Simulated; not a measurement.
# Be9O8, r2SCAN: a self-consistent calculation at fixed positions

Program: an electronic-structure code (development build), plane waves with its own PAW datasets. The cell is a slab in vacuum. It was generated, and needn't be a real material.

## Input

Lengths are in Å, energies in eV and positions fractional. Keys for the starting density, mixing and convergence are left out.

```yaml
crystal:
  lattice:
    - [8.05531525, 0.0, 0.0]
    - [-4.02765763, 6.97610764, 0.0]
    - [0.0, 0.0, 12.0]
  atoms:
    - { symbol: Be, position: [0.996956045, 0.998478022, 0.5], spin: 1.34 }
    - { symbol: Be, position: [0.0, 0.333333333, 0.5] }
    - { symbol: Be, position: [0.0, 0.666666667, 0.5] }
    - { symbol: Be, position: [0.333333333, 0.0, 0.5] }
    - { symbol: Be, position: [0.333333333, 0.333333333, 0.5] }
    - { symbol: Be, position: [0.333333333, 0.666666667, 0.5] }
    - { symbol: Be, position: [0.668188644, 0.998478022, 0.5], spin: -1.34 }
    - { symbol: Be, position: [0.666666667, 0.333333333, 0.5] }
    - { symbol: Be, position: [0.668188644, 0.669710622, 0.5], spin: -1.34 }
    - { symbol: O, position: [0.111111111, 0.222222222, 0.5] }
    - { symbol: O, position: [0.111111111, 0.555555556, 0.5] }
    - { symbol: O, position: [0.111111111, 0.888888889, 0.5] }
    - { symbol: O, position: [0.444444444, 0.222222222, 0.5] }
    - { symbol: O, position: [0.444444444, 0.555555556, 0.5] }
    - { symbol: O, position: [0.444444444, 0.888888889, 0.5] }
    - { symbol: O, position: [0.777777778, 0.222222222, 0.5] }
    - { symbol: O, position: [0.777777778, 0.555555556, 0.5] }
kpoints:
  mp_grid: { grid: [3, 3, 1], shift: [0.0, 0.0, 0.0] }
magnetization:
  spin_polarized: true
scf:
  occupations: { method: fermi_dirac }
  lower_state_search: "off"
hamiltonian:
  pseudopotentials: { kind: paw }
  xc: r2scan
basis:
  ecutwfc: 500
total_charge: 1
```

## Result

- Free energy: -5406.9695 eV per cell, -318.0570 eV per atom (its zero depends on the PAW datasets)
- Valence electrons: 65
- Spin: collinear
- Total spin moment of the cell: about -1.0 μB

Electrons near each atom are the smooth valence density's integral over a sphere (radii in Å: Be 1.31, O 0.95). The spheres may overlap, only waves up to 11 Å⁻¹ are summed, and the values aren't ionic charges. The spin moments are the program's own, from other spheres that don't overlap.

| Atom | Electrons | Spin moment, μB |
|---|---|---|
| Be 1 | 3.31 | -0.03 |
| Be 2 | 4.58 | 0.00 |
| Be 3 | 4.58 | 0.00 |
| Be 4 | 4.54 | 0.00 |
| Be 5 | 4.54 | 0.00 |
| Be 6 | 4.58 | 0.00 |
| Be 7 | 3.31 | -0.03 |
| Be 8 | 4.54 | 0.00 |
| Be 9 | 3.31 | -0.03 |
| O 10 | 5.93 | -0.02 |
| O 11 | 5.94 | 0.00 |
| O 12 | 5.93 | -0.02 |
| O 13 | 5.94 | 0.00 |
| O 14 | 5.93 | -0.02 |
| O 15 | 5.93 | -0.02 |
| O 16 | 5.93 | -0.02 |
| O 17 | 5.93 | -0.02 |

Long-wave Fourier components of the smooth valence density, as its integral over the cell times exp(-iG·r), in electrons:

| h k l | d, Å | Re | Im |
|---|---|---|---|
| 0 0 1 | 12.000 | -63.0 | 0.00 |
| 1 -1 0 | 6.976 | -4.61 | -3.84 |
| 0 1 0 | 6.976 | -4.61 | -3.84 |
| 1 0 0 | 6.976 | -1.02 | -5.91 |
| 0 1 1 | 6.031 | 4.51 | 3.76 |
| 0 1 -1 | 6.031 | 4.51 | 3.76 |
| 1 -1 1 | 6.031 | 4.51 | 3.76 |
| 1 -1 -1 | 6.031 | 4.51 | 3.76 |
| 1 0 1 | 6.031 | 1.00 | 5.79 |
| 1 0 -1 | 6.031 | 1.00 | 5.79 |
| 0 0 2 | 6.000 | 57.6 | 0.00 |
| 0 1 2 | 4.549 | -4.23 | -3.53 |
| 0 1 -2 | 4.549 | -4.23 | -3.53 |
| 1 -1 2 | 4.549 | -4.23 | -3.53 |

This state isn't known to be the ground state.
